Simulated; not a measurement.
# Rh4Cs4Pd4, r2SCAN: a self-consistent calculation at fixed positions

Program: an electronic-structure code (development build), plane waves with its own PAW datasets. The cell is a known structure type with other elements put in, at an estimated volume. It was generated, and needn't be a real material.

## Input

Lengths are in Å, energies in eV and positions fractional. Keys for the starting density, mixing and convergence are left out.

```yaml
crystal:
  lattice:
    - [0.0, 0.0, 6.244774]
    - [5.137814, -5.137814, 3.122387]
    - [5.137814, 5.137814, -3.122387]
  atoms:
    - { symbol: Rh, position: [0.1464, 0.0, 0.2928] }
    - { symbol: Rh, position: [0.1464, 0.7072, 0.0] }
    - { symbol: Rh, position: [0.8536, 0.0, 0.7072] }
    - { symbol: Rh, position: [0.8536, 0.2928, 0.0] }
    - { symbol: Cs, position: [0.5, 0.7007, 0.7007] }
    - { symbol: Cs, position: [0.2007, 0.2993, 0.7007] }
    - { symbol: Cs, position: [0.5, 0.2993, 0.2993] }
    - { symbol: Cs, position: [0.7993, 0.7007, 0.2993] }
    - { symbol: Pd, position: [0.0, 0.292, 0.292] }
    - { symbol: Pd, position: [0.292, 0.708, 0.292] }
    - { symbol: Pd, position: [0.0, 0.708, 0.708] }
    - { symbol: Pd, position: [0.708, 0.292, 0.708] }
kpoints:
  mp_grid: { grid: [4, 3, 3], shift: [0.0, 0.5, 0.5] }
magnetization:
  spin_polarized: false
scf:
  occupations: { method: fermi_dirac, width: 0.0181 }
  lower_state_search: "off"
hamiltonian:
  pseudopotentials: { kind: paw }
  xc: r2scan
basis:
  ecutwfc: 500
```

## Result

- Free energy: -76326.0645 eV per cell, -6360.5054 eV per atom (its zero depends on the PAW datasets)
- Energy extrapolated to zero smearing: -76326.0552 eV per cell
- Valence electrons: 176
- k-points at the start of the run: 14
- Spin: not polarised

Electrons near each atom are the smooth valence density's integral over a sphere (radii in Å: Rh 1.40, Cs 1.40, Pd 1.40). The spheres may overlap, only waves up to 11 Å⁻¹ are summed, and the values aren't ionic charges.

| Atom | Electrons |
|---|---|
| Rh 1 | 16.81 |
| Rh 2 | 16.81 |
| Rh 3 | 16.81 |
| Rh 4 | 16.81 |
| Cs 5 | 6.74 |
| Cs 6 | 6.74 |
| Cs 7 | 6.74 |
| Cs 8 | 6.74 |
| Pd 9 | 18.08 |
| Pd 10 | 18.08 |
| Pd 11 | 18.08 |
| Pd 12 | 18.08 |

Long-wave Fourier components of the smooth valence density, as its integral over the cell times exp(-iG·r), in electrons:

| h k l | d, Å | Re | Im |
|---|---|---|---|
| 0 0 1 | 7.266 | -3.14 | 0.00 |
| 0 1 0 | 7.266 | -3.14 | 0.00 |
| 1 0 0 | 5.337 | 49.9 | 0.00 |
| 1 0 -1 | 5.337 | 49.9 | 0.00 |
| 1 1 0 | 5.337 | 49.9 | 0.00 |
| 1 1 -1 | 5.337 | 49.9 | 0.00 |
| 0 1 1 | 5.138 | -9.03 | 0.00 |
| 0 1 -1 | 5.138 | -9.03 | 0.00 |
| 1 0 1 | 3.701 | -28.7 | 0.00 |
| 1 0 -2 | 3.701 | -28.7 | 0.00 |
| 1 1 1 | 3.701 | -28.7 | 0.00 |
| 1 1 -2 | 3.701 | -28.7 | 0.00 |
| 1 2 0 | 3.701 | -28.7 | 0.00 |
| 1 2 -1 | 3.701 | -28.7 | 0.00 |

This state isn't known to be the ground state.
